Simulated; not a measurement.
# O6Mg2Si2, a composed functional: a self-consistent calculation at fixed positions

Program: an electronic-structure code (development build), plane waves with its own PAW datasets. The cell is strained, with displaced atoms. It was generated, and needn't be a real material.

## Input

Lengths are in Å, energies in eV and positions fractional. Keys for the starting density, mixing and convergence are left out.

```yaml
crystal:
  lattice:
    - [2.271259, 4.017561, 0.027583]
    - [-2.348326, 4.062056, 0.034505]
    - [0.019144, -2.659315, 4.35427]
  atoms:
    - { symbol: O, position: [0.618505, 0.956996, 0.728121] }
    - { symbol: O, position: [0.251588, 0.53879, 0.720715] }
    - { symbol: O, position: [0.976215, 0.226773, 0.744387] }
    - { symbol: O, position: [0.463834, 0.016137, 0.259931] }
    - { symbol: O, position: [0.810226, 0.393513, 0.269725] }
    - { symbol: O, position: [0.061071, 0.782738, 0.294869] }
    - { symbol: Mg, position: [0.383138, 0.334053, 0.048898] }
    - { symbol: Mg, position: [0.630045, 0.649507, 0.928261] }
    - { symbol: Si, position: [0.163178, 0.17202, 0.474822] }
    - { symbol: Si, position: [0.888929, 0.817135, 0.540003] }
kpoints:
  mp_grid: { grid: [3, 3, 3], shift: [0, 0, 0] }
magnetization:
  spin_polarized: false
scf:
  occupations: { method: fermi_dirac, width: 0.0112 }
hamiltonian:
  pseudopotentials: { kind: paw }
  xc:
    exchange: pbe
    correlation: pbe
    exx: { coeff: 0.158, omega: 0.179 }
basis:
  ecutwfc: 420
```

## Result

The hybrid ran on the mesh above. Its free energy and density were then corrected to a 5×5×4 mesh, by adding the change that a PBE run showed between the two meshes.

- Free energy: -8534.5430 eV per cell, -853.4543 eV per atom (its zero depends on the PAW datasets)
- Valence electrons: 64
- k-points at the start of the run: 14
- Spin: not polarised

Electrons near each atom are the smooth valence density's integral over a sphere (radii in Å: O 0.95, Mg 1.40, Si 1.40). The spheres may overlap, only waves up to 11 Å⁻¹ are summed, and the values aren't ionic charges.

| Atom | Electrons |
|---|---|
| O 1 | 6.02 |
| O 2 | 6.10 |
| O 3 | 5.95 |
| O 4 | 5.95 |
| O 5 | 6.03 |
| O 6 | 5.99 |
| Mg 7 | 10.42 |
| Mg 8 | 10.48 |
| Si 9 | 6.81 |
| Si 10 | 7.00 |

Long-wave Fourier components of the smooth valence density, as the integral over the cell of the density times exp(-iG·r), in electrons:

| h k l | d, Å | Re | Im |
|---|---|---|---|
| 0 0 1 | 4.375 | 6.95 | 1.32 |
| 0 1 0 | 3.875 | -4.29 | -1.60 |
| 1 1 -1 | 3.844 | -3.31 | -0.34 |
| 1 0 0 | 3.812 | -6.22 | 0.97 |
| 1 1 0 | 3.463 | -6.43 | 1.14 |
| 0 1 -1 | 3.427 | -6.99 | 0.15 |
| 1 0 -1 | 3.393 | -10.5 | 1.39 |
| 0 1 1 | 2.560 | -8.39 | -3.41 |
| 1 0 1 | 2.537 | -11.6 | -0.02 |
| 1 1 -2 | 2.528 | -9.89 | -0.25 |
| 1 2 -1 | 2.346 | 6.98 | -1.13 |
| 1 -1 0 | 2.309 | 2.64 | 2.58 |
| 2 1 -1 | 2.307 | -0.30 | 2.46 |
| 1 1 1 | 2.216 | -0.54 | -1.60 |

This state isn't known to be the ground state.
